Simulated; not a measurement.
# K4S4Au4, PBE: a self-consistent calculation at fixed positions

Program: an electronic-structure code (development build), plane waves with its own PAW datasets. The cell is a crystal's, with a point defect. It was generated, and needn't be a real material.

## Input

Lengths are in Å, energies in eV and positions fractional. Keys for the starting density, mixing and convergence are left out.

```yaml
crystal:
  lattice:
    - [3.149284, 3.746428, 6.355559]
    - [3.07743, -3.811643, 0.073995]
    - [3.074476, 3.932187, -6.431221]
  atoms:
    - { symbol: K, position: [0.329163, 0.625182, 0.037799] }
    - { symbol: K, position: [0.818196, 0.653878, 0.530036] }
    - { symbol: K, position: [0.147796, 0.373363, 0.416737] }
    - { symbol: K, position: [0.689785, 0.339461, 0.927165] }
    - { symbol: S, position: [0.011769, 0.034225, 0.977652] }
    - { symbol: Au, position: [0.511876, 0.98912, 0.486777] }
    - { symbol: Au, position: [0.218112, 0.949985, 0.725792] }
    - { symbol: Au, position: [0.742381, 0.953284, 0.262576] }
    - { symbol: S, position: [0.006152, 0.215014, 0.768538] }
    - { symbol: Au, position: [0.521128, 0.198453, 0.277401] }
    - { symbol: S, position: [0.47666, 0.755082, 0.708953] }
    - { symbol: S, position: [0.980008, 0.848337, 0.254419] }
kpoints:
  mp_grid: { grid: [3, 4, 3], shift: [0.0, 0.5, 0.5] }
magnetization:
  spin_polarized: false
scf:
  occupations: { method: fermi_dirac }
  lower_state_search: "off"
hamiltonian:
  pseudopotentials: { kind: paw }
  xc: pbe
basis:
  ecutwfc: 420
```

## Result

- Free energy: -62357.2081 eV per cell, -5196.4340 eV per atom (its zero depends on the PAW datasets)
- Energy extrapolated to zero smearing: -62357.1807 eV per cell
- Valence electrons: 136
- k-points at the start of the run: 18
- Spin: not polarised

Electrons near each atom are the smooth valence density's integral over a sphere (radii in Å: K 1.40, S 1.32, Au 1.40). The spheres may overlap, only waves up to 11 Å⁻¹ are summed, and the values aren't ionic charges.

| Atom | Electrons |
|---|---|
| K 1 | 7.86 |
| K 2 | 7.94 |
| K 3 | 7.90 |
| K 4 | 7.84 |
| S 5 | 5.45 |
| Au 6 | 18.38 |
| Au 7 | 17.93 |
| Au 8 | 18.47 |
| S 9 | 5.61 |
| Au 10 | 18.56 |
| S 11 | 5.39 |
| S 12 | 5.75 |

Long-wave Fourier components of the smooth valence density, as the integral over the cell of the density times exp(-iG·r), in electrons:

| h k l | d, Å | Re | Im |
|---|---|---|---|
| 0 0 1 | 7.744 | -20.0 | -13.9 |
| 1 0 0 | 7.676 | -20.0 | 4.51 |
| 1 0 -1 | 6.391 | -15.2 | -18.1 |
| 1 0 1 | 4.833 | 37.9 | 12.6 |
| 0 1 0 | 4.790 | 41.0 | -1.68 |
| 0 1 -1 | 4.456 | -4.54 | 2.07 |
| 1 -1 0 | 4.366 | -13.6 | -4.23 |
| 1 0 -2 | 3.912 | 5.14 | 2.17 |
| 2 0 -1 | 3.886 | -11.6 | 15.1 |
| 1 1 -1 | 3.884 | -11.5 | -19.7 |
| 0 0 2 | 3.872 | -15.6 | 10.4 |
| 2 0 0 | 3.838 | 1.44 | -11.8 |
| 1 -1 1 | 3.824 | 22.4 | 2.03 |
| 1 1 0 | 3.816 | -8.43 | 10.2 |

This state isn't known to be the ground state.
